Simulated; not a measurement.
# TmO6Sr2Er, RPBE: a self-consistent calculation at fixed positions

Program: an electronic-structure code (development build), plane waves with its own PAW datasets. The cell is a known structure type with other elements put in, at an estimated volume. It was generated, and needn't be a real material.

## Input

Lengths are in Å, energies in eV and positions fractional. Keys for the starting density, mixing and convergence are left out.

```yaml
crystal:
  lattice:
    - [0.0, 4.16444073, 4.16444073]
    - [4.16444073, 0.0, 4.16444073]
    - [4.16444073, 4.16444073, 0.0]
  atoms:
    - { symbol: Tm, position: [0.5, 0.5, 0.5] }
    - { symbol: O, position: [0.75, 0.25, 0.25] }
    - { symbol: O, position: [0.25, 0.75, 0.25] }
    - { symbol: O, position: [0.25, 0.75, 0.75] }
    - { symbol: O, position: [0.75, 0.25, 0.75] }
    - { symbol: O, position: [0.25, 0.25, 0.75] }
    - { symbol: O, position: [0.75, 0.75, 0.25] }
    - { symbol: Sr, position: [0.25, 0.25, 0.25] }
    - { symbol: Sr, position: [0.75, 0.75, 0.75] }
    - { symbol: Er, position: [0.0, 0.0, 0.0] }
kpoints:
  mp_grid: { grid: [4, 4, 4], shift: [0.0, 0.0, 0.0] }
magnetization:
  spin_polarized: false
scf:
  occupations: { method: fermi_dirac }
  lower_state_search: "off"
hamiltonian:
  pseudopotentials: { kind: paw }
  xc: rpbe
basis:
  ecutwfc: 420
```

## Result

- Free energy: -35548.1144 eV per cell, -3554.8114 eV per atom (its zero depends on the PAW datasets)
- Energy extrapolated to zero smearing: -35547.7628 eV per cell
- Valence electrons: 101
- k-points at the start of the run: 8
- Spin: not polarised

Electrons near each atom are the smooth valence density's integral over a sphere (radii in Å: Tm 1.40, O 0.95, Sr 1.40, Er 1.40). The spheres may overlap, only waves up to 11 Å⁻¹ are summed, and the values aren't ionic charges.

| Atom | Electrons |
|---|---|
| Tm 1 | 21.66 |
| O 2 | 5.69 |
| O 3 | 5.69 |
| O 4 | 5.69 |
| O 5 | 5.69 |
| O 6 | 5.69 |
| O 7 | 5.69 |
| Sr 8 | 7.92 |
| Sr 9 | 7.92 |
| Er 10 | 20.78 |

Long-wave Fourier components of the smooth valence density, as its integral over the cell times exp(-iG·r), in electrons:

| h k l | d, Å | Re | Im |
|---|---|---|---|
| 0 0 1 | 4.809 | -1.09 | 0.00 |
| 0 1 0 | 4.809 | -1.09 | 0.00 |
| 1 0 0 | 4.809 | -1.09 | 0.00 |
| 1 1 1 | 4.809 | -1.09 | 0.00 |
| 0 1 1 | 4.164 | 33.5 | 0.00 |
| 1 0 1 | 4.164 | 33.5 | 0.00 |
| 1 1 0 | 4.164 | 33.5 | 0.00 |
| 0 1 -1 | 2.945 | 29.9 | 0.00 |
| 1 0 -1 | 2.945 | 29.9 | 0.00 |
| 1 1 2 | 2.945 | 29.9 | 0.00 |
| 1 2 1 | 2.945 | 29.9 | 0.00 |
| 1 -1 0 | 2.945 | 29.9 | 0.00 |
| 2 1 1 | 2.945 | 29.9 | 0.00 |
| 0 1 2 | 2.511 | -1.27 | 0.00 |

This state isn't known to be the ground state.
